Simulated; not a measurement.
# Os8, a composed functional: a self-consistent calculation at fixed positions

Program: an electronic-structure code (development build), plane waves with its own PAW datasets. The cell is strained, with displaced atoms. It was generated, and needn't be a real material.

## Input

Lengths are in Å, energies in eV and positions fractional. Keys for the starting density, mixing and convergence are left out.

```yaml
crystal:
  lattice:
    - [1.355286, 2.342391, -4.331912]
    - [-2.731792, 4.702716, 0.003117]
    - [1.355984, 2.348477, 4.33547]
  atoms:
    - { symbol: Os, position: [0.031588, 0.171017, 0.266113] }
    - { symbol: Os, position: [0.044298, 0.676061, 0.287567] }
    - { symbol: Os, position: [0.535548, 0.171316, 0.781951] }
    - { symbol: Os, position: [0.544811, 0.686857, 0.794205] }
    - { symbol: Os, position: [0.455558, 0.361842, 0.201618] }
    - { symbol: Os, position: [0.453395, 0.82905, 0.19911] }
    - { symbol: Os, position: [0.968442, 0.346459, 0.705621] }
    - { symbol: Os, position: [0.959532, 0.835945, 0.692476] }
kpoints:
  mp_grid: { grid: [4, 4, 4], shift: [0.0, 0.0, 0.5] }
magnetization:
  spin_polarized: false
scf:
  occupations: { method: fermi_dirac, width: 0.0111 }
  lower_state_search: "off"
hamiltonian:
  pseudopotentials: { kind: paw }
  xc: { exchange: r2scan, correlation: pbesol }
basis:
  ecutwfc: 500
```

## Result

- Free energy: -91283.2792 eV per cell, -11410.4099 eV per atom (its zero depends on the PAW datasets)
- Energy extrapolated to zero smearing: -91283.2774 eV per cell
- Valence electrons: 128
- k-points at the start of the run: 32
- Spin: not polarised

Electrons near each atom are the smooth valence density's integral over a sphere (radii in Å: Os 1.40). The spheres may overlap, only waves up to 11 Å⁻¹ are summed, and the values aren't ionic charges.

| Atom | Electrons |
|---|---|
| Os 1 | 15.24 |
| Os 2 | 15.33 |
| Os 3 | 15.23 |
| Os 4 | 15.31 |
| Os 5 | 15.28 |
| Os 6 | 15.34 |
| Os 7 | 15.25 |
| Os 8 | 15.28 |

Long-wave Fourier components of the smooth valence density, as its integral over the cell times exp(-iG·r), in electrons:

| h k l | d, Å | Re | Im |
|---|---|---|---|
| 0 1 0 | 4.718 | -1.37 | 2.63 |
| 1 0 -1 | 4.334 | -0.89 | 0.05 |
| 0 0 1 | 4.133 | 1.45 | -0.37 |
| 0 1 1 | 4.132 | 0.48 | 0.95 |
| 1 0 0 | 4.131 | 0.42 | -1.04 |
| 1 1 0 | 4.127 | 0.58 | -0.34 |
| 1 -1 -1 | 3.193 | -0.58 | 4.25 |
| 1 1 -1 | 3.191 | 1.17 | 2.39 |
| 1 1 1 | 2.709 | 0.02 | -7.50 |
| 0 1 -1 | 2.597 | -0.68 | -1.75 |
| 1 -1 0 | 2.596 | 0.37 | 1.54 |
| 0 2 1 | 2.595 | -1.25 | -2.27 |
| 1 2 0 | 2.594 | 0.66 | -0.78 |
| 1 -1 -2 | 2.462 | -0.43 | 0.08 |

This state isn't known to be the ground state.
